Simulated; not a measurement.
# Ir4CB2CeSi2N, PBE: a self-consistent calculation at fixed positions

Program: an electronic-structure code (development build), plane waves with its own PAW datasets. The cell is a stack of two films. It was generated, and needn't be a real material.

## Input

Lengths are in Å, energies in eV and positions fractional. Keys for the starting density, mixing and convergence are left out.

```yaml
crystal:
  lattice:
    - [3.795848, -0.003782, 0.03262]
    - [0.003782, -3.99045, 0.113764]
    - [0.086626, -0.302118, 10.451029]
  atoms:
    - { symbol: Ir, position: [0.370117, 0.352004, 0.322237] }
    - { symbol: Ir, position: [0.882772, 0.840842, 0.321355] }
    - { symbol: C, position: [0.856241, 0.354453, 0.072015] }
    - { symbol: B, position: [0.376388, 0.863373, 0.43611] }
    - { symbol: B, position: [0.875242, 0.363698, 0.214039] }
    - { symbol: Ce, position: [0.385828, 0.834487, 0.070205] }
    - { symbol: Ir, position: [0.257411, 0.488601, 0.609] }
    - { symbol: Ir, position: [0.739489, 0.008051, 0.599577] }
    - { symbol: Si, position: [0.768526, 0.456922, 0.936454] }
    - { symbol: Si, position: [0.755777, 0.470858, 0.72504] }
    - { symbol: "N", position: [0.235253, 0.971744, 0.82901] }
kpoints:
  mp_grid: { grid: [5, 5, 2], shift: [0.0, 0.0, 0.0] }
magnetization:
  spin_polarized: false
scf:
  occupations: { method: fermi_dirac }
  lower_state_search: "off"
hamiltonian:
  pseudopotentials: { kind: paw }
  xc: pbe
basis:
  ecutwfc: 420
```

## Result

- Free energy: -56530.3305 eV per cell, -5139.1210 eV per atom (its zero depends on the PAW datasets)
- Energy extrapolated to zero smearing: -56530.1744 eV per cell
- Valence electrons: 103
- k-points at the start of the run: 26
- Spin: not polarised

Electrons near each atom are the smooth valence density's integral over a sphere (radii in Å: Ir 1.40, C 1.06, B 1.15, Ce 1.40, Si 1.40, N 1.02). The spheres may overlap, only waves up to 11 Å⁻¹ are summed, and the values aren't ionic charges.

| Atom | Electrons |
|---|---|
| Ir 1 | 16.14 |
| Ir 2 | 16.13 |
| C 3 | 4.41 |
| B 4 | 2.87 |
| B 5 | 3.44 |
| Ce 6 | 9.43 |
| Ir 7 | 16.21 |
| Ir 8 | 16.04 |
| Si 9 | 4.57 |
| Si 10 | 4.34 |
| N 11 | 4.30 |

Long-wave Fourier components of the smooth valence density, as its integral over the cell times exp(-iG·r), in electrons:

| h k l | d, Å | Re | Im |
|---|---|---|---|
| 0 0 1 | 10.437 | -23.3 | -10.4 |
| 0 0 2 | 5.218 | -6.41 | -8.88 |
| 0 1 0 | 3.986 | 0.99 | 2.21 |
| 0 1 1 | 3.796 | 2.05 | 3.45 |
| 1 0 0 | 3.795 | -3.04 | -2.87 |
| 0 1 -1 | 3.654 | -1.29 | 0.86 |
| 1 0 1 | 3.586 | 1.18 | -1.34 |
| 1 0 -1 | 3.548 | -1.15 | -0.23 |
| 0 0 3 | 3.479 | 28.6 | 17.0 |
| 0 1 2 | 3.259 | 0.79 | 5.03 |
| 1 0 2 | 3.094 | -0.89 | 3.00 |
| 0 1 -2 | 3.083 | 3.42 | -0.60 |
| 1 0 -2 | 3.045 | -6.56 | -1.44 |
| 1 1 0 | 2.750 | -0.93 | 23.0 |

This state isn't known to be the ground state.
